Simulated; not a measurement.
# O8As4Rb4, a composed functional: a self-consistent calculation at fixed positions

Program: an electronic-structure code (development build), plane waves with its own PAW datasets. The cell matches entry 7222741 of the Crystallography Open Database, at 0.975 times its volume per atom.

## Input

Lengths are in Å, energies in eV and positions fractional. Keys for the starting density, mixing and convergence are left out.

```yaml
crystal:
  lattice:
    - [7.235723, 0.0, 0.0]
    - [0.0, 7.686902, 0.0]
    - [0.0, 0.0, 5.365561]
  atoms:
    - { symbol: O, position: [0.267, 0.0455, 0.25] }
    - { symbol: O, position: [0.733, 0.9545, 0.75] }
    - { symbol: O, position: [0.267, 0.4545, 0.75] }
    - { symbol: O, position: [0.733, 0.5455, 0.25] }
    - { symbol: As, position: [0.1463, 0.8635, 0.25] }
    - { symbol: As, position: [0.8537, 0.1365, 0.75] }
    - { symbol: As, position: [0.1463, 0.6365, 0.75] }
    - { symbol: As, position: [0.8537, 0.3635, 0.25] }
    - { symbol: Rb, position: [0.3615, 0.3967, 0.25] }
    - { symbol: Rb, position: [0.6385, 0.6033, 0.75] }
    - { symbol: Rb, position: [0.3615, 0.1033, 0.75] }
    - { symbol: Rb, position: [0.6385, 0.8967, 0.25] }
    - { symbol: O, position: [0.266, 0.75, 0.0] }
    - { symbol: O, position: [0.734, 0.25, 0.5] }
    - { symbol: O, position: [0.734, 0.25, 0.0] }
    - { symbol: O, position: [0.266, 0.75, 0.5] }
kpoints:
  mp_grid: { grid: [3, 3, 4], shift: [0.5, 0.0, 0.5] }
magnetization:
  spin_polarized: false
scf:
  occupations: { method: fermi_dirac }
  lower_state_search: "off"
hamiltonian:
  pseudopotentials: { kind: paw }
  xc: { exchange: r2scan, correlation: pbe }
basis:
  ecutwfc: 500
```

## Result

- Free energy: -37121.0493 eV per cell, -2320.0656 eV per atom (its zero depends on the PAW datasets)
- Energy extrapolated to zero smearing: -37121.0493 eV per cell
- Valence electrons: 144
- k-points at the start of the run: 8
- Spin: not polarised

Electrons near each atom are the smooth valence density's integral over a sphere (radii in Å: O 0.95, As 1.40, Rb 1.40). The spheres may overlap, only waves up to 11 Å⁻¹ are summed, and the values aren't ionic charges.

| Atom | Electrons |
|---|---|
| O 1 | 5.85 |
| O 2 | 5.85 |
| O 3 | 5.85 |
| O 4 | 5.85 |
| As 5 | 15.53 |
| As 6 | 15.53 |
| As 7 | 15.53 |
| As 8 | 15.53 |
| Rb 9 | 7.51 |
| Rb 10 | 7.51 |
| Rb 11 | 7.51 |
| Rb 12 | 7.51 |
| O 13 | 5.84 |
| O 14 | 5.84 |
| O 15 | 5.84 |
| O 16 | 5.84 |

Long-wave Fourier components of the smooth valence density, as its integral over the cell times exp(-iG·r), in electrons:

| h k l | d, Å | Re | Im |
|---|---|---|---|
| 1 0 0 | 7.236 | 8.81 | 0.00 |
| 1 1 0 | 5.269 | 33.7 | 0.00 |
| 1 -1 0 | 5.269 | -33.7 | 0.00 |
| 0 2 0 | 3.844 | -3.70 | 0.00 |
| 1 1 1 | 3.759 | -29.8 | 0.00 |
| 1 1 -1 | 3.759 | 29.8 | 0.00 |
| 1 -1 1 | 3.759 | -29.8 | 0.00 |
| 1 -1 -1 | 3.759 | 29.8 | 0.00 |
| 2 0 0 | 3.618 | -53.6 | 0.00 |
| 1 2 0 | 3.394 | -7.21 | 0.00 |
| 1 -2 0 | 3.394 | -7.21 | 0.00 |
| 2 1 0 | 3.273 | 38.5 | 0.00 |
| 2 -1 0 | 3.273 | -38.5 | 0.00 |
| 0 2 1 | 3.124 | 47.0 | 0.00 |

This state isn't known to be the ground state.
